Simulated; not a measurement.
# Cl16, a composed functional: a self-consistent calculation at fixed positions

Program: an electronic-structure code (development build), plane waves with its own PAW datasets. The cell is a slab in vacuum. It was generated, and needn't be a real material.

## Input

Lengths are in Å, energies in eV and positions fractional. Keys for the starting density, mixing and convergence are left out.

```yaml
crystal:
  lattice:
    - [3.714755, 0.0, 0.0]
    - [1.384008, 8.781131, 0.0]
    - [0.0, 0.0, 28.62403376]
  atoms:
    - { symbol: Cl, position: [0.085054, 0.033708, 0.34928363] }
    - { symbol: Cl, position: [0.358569, 0.228064, 0.46693417] }
    - { symbol: Cl, position: [0.651159, 0.413187, 0.58492791] }
    - { symbol: Cl, position: [0.906641, 0.611118, 0.70304675] }
    - { symbol: Cl, position: [0.754419, 0.489875, 0.32279787] }
    - { symbol: Cl, position: [0.029936, 0.678591, 0.43885339] }
    - { symbol: Cl, position: [0.324623, 0.865758, 0.55598789] }
    - { symbol: Cl, position: [0.593637, 0.056889, 0.67548118] }
    - { symbol: Cl, position: [0.209076, 0.149487, 0.29695326] }
    - { symbol: Cl, position: [0.483876, 0.342552, 0.41525563] }
    - { symbol: Cl, position: [0.770449, 0.530641, 0.5338938] }
    - { symbol: Cl, position: [0.046357, 0.721246, 0.64905469] }
    - { symbol: Cl, position: [0.522213, 0.696965, 0.32864876] }
    - { symbol: Cl, position: [0.796581, 0.888084, 0.44407466] }
    - { symbol: Cl, position: [0.084851, 0.080621, 0.5619935] }
    - { symbol: Cl, position: [0.365577, 0.272606, 0.67841609] }
kpoints:
  mp_grid: { grid: [5, 2, 1], shift: [0.5, 0.0, 0.0] }
magnetization:
  spin_polarized: false
scf:
  occupations: { method: methfessel_paxton, width: 0.1601 }
  lower_state_search: "off"
hamiltonian:
  pseudopotentials: { kind: paw }
  xc: { exchange: r2scan, correlation: pbesol }
efield:
  axis: 3
  dipole_correction: true
basis:
  ecutwfc: 500
```

## Result

- Free energy: -17384.0373 eV per cell, -1086.5023 eV per atom (its zero depends on the PAW datasets)
- Energy extrapolated to zero smearing: -17384.0373 eV per cell
- Valence electrons: 112
- k-points at the start of the run: 6
- Spin: not polarised

Electrons near each atom are the smooth valence density's integral over a sphere (radii in Å: Cl 1.28). The spheres may overlap, only waves up to 11 Å⁻¹ are summed, and the values aren't ionic charges.

| Atom | Electrons |
|---|---|
| Cl 1 | 6.35 |
| Cl 2 | 6.39 |
| Cl 3 | 6.40 |
| Cl 4 | 6.31 |
| Cl 5 | 6.36 |
| Cl 6 | 6.33 |
| Cl 7 | 6.25 |
| Cl 8 | 6.27 |
| Cl 9 | 6.36 |
| Cl 10 | 6.39 |
| Cl 11 | 6.40 |
| Cl 12 | 6.30 |
| Cl 13 | 6.36 |
| Cl 14 | 6.32 |
| Cl 15 | 6.25 |
| Cl 16 | 6.27 |

Long-wave Fourier components of the smooth valence density, as its integral over the cell times exp(-iG·r), in electrons:

| h k l | d, Å | Re | Im |
|---|---|---|---|
| 0 0 1 | 28.624 | -76.2 | 0.14 |
| 0 0 2 | 14.312 | 7.43 | 0.09 |
| 0 0 3 | 9.541 | 26.3 | -0.33 |
| 0 1 0 | 8.781 | -1.80 | -1.21 |
| 0 1 1 | 8.395 | -1.10 | -1.62 |
| 0 1 -1 | 8.395 | 2.46 | 1.75 |
| 0 1 2 | 7.485 | 0.98 | 1.51 |
| 0 1 -2 | 7.485 | 0.98 | 1.30 |
| 0 0 4 | 7.156 | -8.56 | -0.01 |
| 0 1 3 | 6.461 | 1.36 | 1.31 |
| 0 1 -3 | 6.461 | -2.88 | -2.30 |
| 0 0 5 | 5.725 | -17.1 | 0.65 |
| 0 1 4 | 5.547 | -1.05 | -1.86 |
| 0 1 -4 | 5.547 | -0.40 | -1.46 |

This state isn't known to be the ground state.
